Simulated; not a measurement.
# AuRu, PBE: a self-consistent calculation at fixed positions

Program: an electronic-structure code (development build), plane waves with its own PAW datasets. The cell is a known structure type with other elements put in, at an estimated volume. It was generated, and needn't be a real material.

## Input

Lengths are in Å, energies in eV and positions fractional. Keys for the starting density, mixing and convergence are left out.

```yaml
crystal:
  lattice:
    - [3.035005, 0.0, 0.0]
    - [0.0, 3.035005, 0.0]
    - [0.0, 0.0, 3.035005]
  atoms:
    - { symbol: Au, position: [0.0, 0.0, 0.0] }
    - { symbol: Ru, position: [0.5, 0.5, 0.5] }
kpoints:
  mp_grid: { grid: [6, 6, 6], shift: [0.5, 0.5, 0.5] }
magnetization:
  spin_polarized: false
scf:
  occupations: { method: fermi_dirac }
  lower_state_search: "off"
hamiltonian:
  pseudopotentials: { kind: paw }
  xc: pbe
basis:
  ecutwfc: 420
```

## Result

- Free energy: -19026.4837 eV per cell, -9513.2419 eV per atom (its zero depends on the PAW datasets)
- Energy extrapolated to zero smearing: -19026.4556 eV per cell
- Valence electrons: 35
- k-points at the start of the run: 10
- Spin: not polarised

Electrons near each atom are the smooth valence density's integral over a sphere (radii in Å: Au 1.40, Ru 1.40). The spheres may overlap, only waves up to 11 Å⁻¹ are summed, and the values aren't ionic charges.

| Atom | Electrons |
|---|---|
| Au 1 | 18.33 |
| Ru 2 | 15.38 |

Long-wave Fourier components of the smooth valence density, as its integral over the cell times exp(-iG·r), in electrons:

| h k l | d, Å | Re | Im |
|---|---|---|---|
| 0 0 1 | 3.035 | 2.05 | 0.00 |
| 0 1 0 | 3.035 | 2.05 | 0.00 |
| 1 0 0 | 3.035 | 2.05 | 0.00 |
| 0 1 1 | 2.146 | 14.3 | 0.00 |
| 0 1 -1 | 2.146 | 14.3 | 0.00 |
| 1 0 1 | 2.146 | 14.3 | 0.00 |
| 1 0 -1 | 2.146 | 14.3 | 0.00 |
| 1 1 0 | 2.146 | 14.3 | 0.00 |
| 1 -1 0 | 2.146 | 14.3 | 0.00 |
| 1 1 1 | 1.752 | 0.96 | 0.00 |
| 1 1 -1 | 1.752 | 0.96 | 0.00 |
| 1 -1 1 | 1.752 | 0.96 | 0.00 |
| 1 -1 -1 | 1.752 | 0.96 | 0.00 |
| 0 0 2 | 1.518 | 7.14 | 0.00 |

This state isn't known to be the ground state.
